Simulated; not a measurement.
# Lu4In4Rh4, a composed functional: a self-consistent calculation at fixed positions

Program: an electronic-structure code (development build), plane waves with its own PAW datasets. The cell matches entry 1534746 of the Crystallography Open Database, at 0.987 times its volume per atom.

## Input

Lengths are in Å, energies in eV and positions fractional. Keys for the starting density, mixing and convergence are left out.

```yaml
crystal:
  lattice:
    - [6.87248552, 0.0, 0.0]
    - [0.0, 4.11293817, 0.0]
    - [0.0, 0.0, 8.44450561]
  atoms:
    - { symbol: Lu, position: [0.03837, 0.25, 0.82488] }
    - { symbol: Lu, position: [0.46163, 0.75, 0.32488] }
    - { symbol: Lu, position: [0.53837, 0.25, 0.67512] }
    - { symbol: Lu, position: [0.96163, 0.75, 0.17512] }
    - { symbol: In, position: [0.14215, 0.25, 0.44103] }
    - { symbol: In, position: [0.35785, 0.75, 0.94103] }
    - { symbol: In, position: [0.64215, 0.25, 0.05897] }
    - { symbol: In, position: [0.85785, 0.75, 0.55897] }
    - { symbol: Rh, position: [0.74589, 0.25, 0.36541] }
    - { symbol: Rh, position: [0.75411, 0.75, 0.86541] }
    - { symbol: Rh, position: [0.24589, 0.25, 0.13459] }
    - { symbol: Rh, position: [0.25411, 0.75, 0.63459] }
kpoints:
  mp_grid: { grid: [3, 5, 2], shift: [0.0, 0.5, 0.0] }
magnetization:
  spin_polarized: false
scf:
  occupations: { method: fermi_dirac }
  lower_state_search: "off"
hamiltonian:
  pseudopotentials: { kind: paw }
  xc:
    exchange: { pbe: { weight: 1.0, kappa: 1.286, mu: 0.2767 } }
    correlation: pbe
basis:
  ecutwfc: 420
```

## Result

- Free energy: -107722.5641 eV per cell, -8976.8803 eV per atom (its zero depends on the PAW datasets)
- Energy extrapolated to zero smearing: -107722.4696 eV per cell
- Valence electrons: 220
- k-points at the start of the run: 12
- Spin: not polarised

Electrons near each atom are the smooth valence density's integral over a sphere (radii in Å: Lu 1.40, In 1.40, Rh 1.40). The spheres may overlap, only waves up to 11 Å⁻¹ are summed, and the values aren't ionic charges.

| Atom | Electrons |
|---|---|
| Lu 1 | 22.91 |
| Lu 2 | 22.91 |
| Lu 3 | 22.91 |
| Lu 4 | 22.91 |
| In 5 | 11.71 |
| In 6 | 11.71 |
| In 7 | 11.71 |
| In 8 | 11.71 |
| Rh 9 | 16.41 |
| Rh 10 | 16.41 |
| Rh 11 | 16.41 |
| Rh 12 | 16.41 |

Long-wave Fourier components of the smooth valence density, as its integral over the cell times exp(-iG·r), in electrons:

| h k l | d, Å | Re | Im |
|---|---|---|---|
| 1 0 1 | 5.330 | 14.3 | 0.00 |
| 1 0 -1 | 5.330 | 14.3 | 0.00 |
| 0 0 2 | 4.222 | -25.6 | 0.00 |
| 0 1 1 | 3.698 | 17.7 | 0.00 |
| 0 1 -1 | 3.698 | -17.7 | 0.00 |
| 1 0 2 | 3.598 | -15.9 | 0.00 |
| 1 0 -2 | 3.598 | 15.9 | 0.00 |
| 2 0 0 | 3.436 | 10.3 | 0.00 |
| 1 1 1 | 3.256 | -14.7 | 0.00 |
| 1 1 -1 | 3.256 | -14.7 | 0.00 |
| 1 -1 1 | 3.256 | 14.7 | 0.00 |
| 1 -1 -1 | 3.256 | 14.7 | 0.00 |
| 2 0 1 | 3.183 | 16.3 | 0.00 |
| 2 0 -1 | 3.183 | -16.3 | 0.00 |

This state isn't known to be the ground state.
